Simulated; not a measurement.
# NdBaFe2O5, PBE: a self-consistent calculation at fixed positions

Program: an electronic-structure code (development build), plane waves with its own PAW datasets. The cell is strained, with displaced atoms. It was generated, and needn't be a real material.

## Input

Lengths are in Å, energies in eV and positions fractional. Keys for the starting density, mixing and convergence are left out.

```yaml
crystal:
  lattice:
    - [4.049326, -0.008296, 0.038071]
    - [-0.00827, 4.010043, -0.036856]
    - [0.073347, -0.071229, 7.732496]
  atoms:
    - { symbol: Nd, position: [0.008365, 0.972062, 0.487932] }
    - { symbol: Ba, position: [0.01962, 0.983526, 0.012612] }
    - { symbol: Fe, position: [0.48708, 0.479938, 0.264152] }
    - { symbol: Fe, position: [0.519757, 0.493604, 0.748028] }
    - { symbol: O, position: [0.58404, 0.470811, 0.989811] }
    - { symbol: O, position: [0.509095, 0.96649, 0.321278] }
    - { symbol: O, position: [0.524608, 0.975177, 0.683152] }
    - { symbol: O, position: [0.012263, 0.512159, 0.292418] }
    - { symbol: O, position: [0.993634, 0.449026, 0.701704] }
kpoints:
  mp_grid: { grid: [5, 5, 3], shift: [0.5, 0.0, 0.5] }
magnetization:
  spin_polarized: false
scf:
  occupations: { method: fermi_dirac }
  lower_state_search: "off"
hamiltonian:
  pseudopotentials: { kind: paw }
  xc: pbe
basis:
  ecutwfc: 420
```

## Result

- Free energy: -25081.6975 eV per cell, -2786.8553 eV per atom (its zero depends on the PAW datasets)
- Energy extrapolated to zero smearing: -25081.3068 eV per cell
- Valence electrons: 86
- k-points at the start of the run: 38
- Spin: not polarised

Electrons near each atom are the smooth valence density's integral over a sphere (radii in Å: Nd 1.40, Ba 1.40, Fe 1.40, O 0.95). The spheres may overlap, only waves up to 11 Å⁻¹ are summed, and the values aren't ionic charges.

| Atom | Electrons |
|---|---|
| Nd 1 | 11.50 |
| Ba 2 | 7.37 |
| Fe 3 | 15.82 |
| Fe 4 | 15.95 |
| O 5 | 5.61 |
| O 6 | 5.63 |
| O 7 | 5.59 |
| O 8 | 5.64 |
| O 9 | 5.58 |

Long-wave Fourier components of the smooth valence density, as the integral over the cell of the density times exp(-iG·r), in electrons:

| h k l | d, Å | Re | Im |
|---|---|---|---|
| 0 0 1 | 7.731 | -7.76 | -1.12 |
| 1 0 0 | 4.049 | -16.2 | 2.95 |
| 0 1 0 | 4.010 | -16.9 | -0.37 |
| 0 0 2 | 3.865 | -22.0 | 2.95 |
| 1 0 1 | 3.615 | -8.90 | 0.80 |
| 0 1 -1 | 3.586 | -9.56 | -1.10 |
| 1 0 -1 | 3.559 | -1.30 | 3.25 |
| 0 1 1 | 3.533 | -7.06 | -3.01 |
| 1 -1 0 | 2.854 | 17.4 | -3.53 |
| 1 1 0 | 2.844 | 18.0 | -0.96 |
| 1 0 2 | 2.822 | 25.6 | -1.63 |
| 0 1 -2 | 2.809 | 28.7 | 3.69 |
| 1 0 -2 | 2.770 | 24.3 | 2.73 |
| 0 1 2 | 2.758 | 26.4 | 0.62 |

This state isn't known to be the ground state. Spin polarisation was switched off, and a magnetic state may lie much lower.
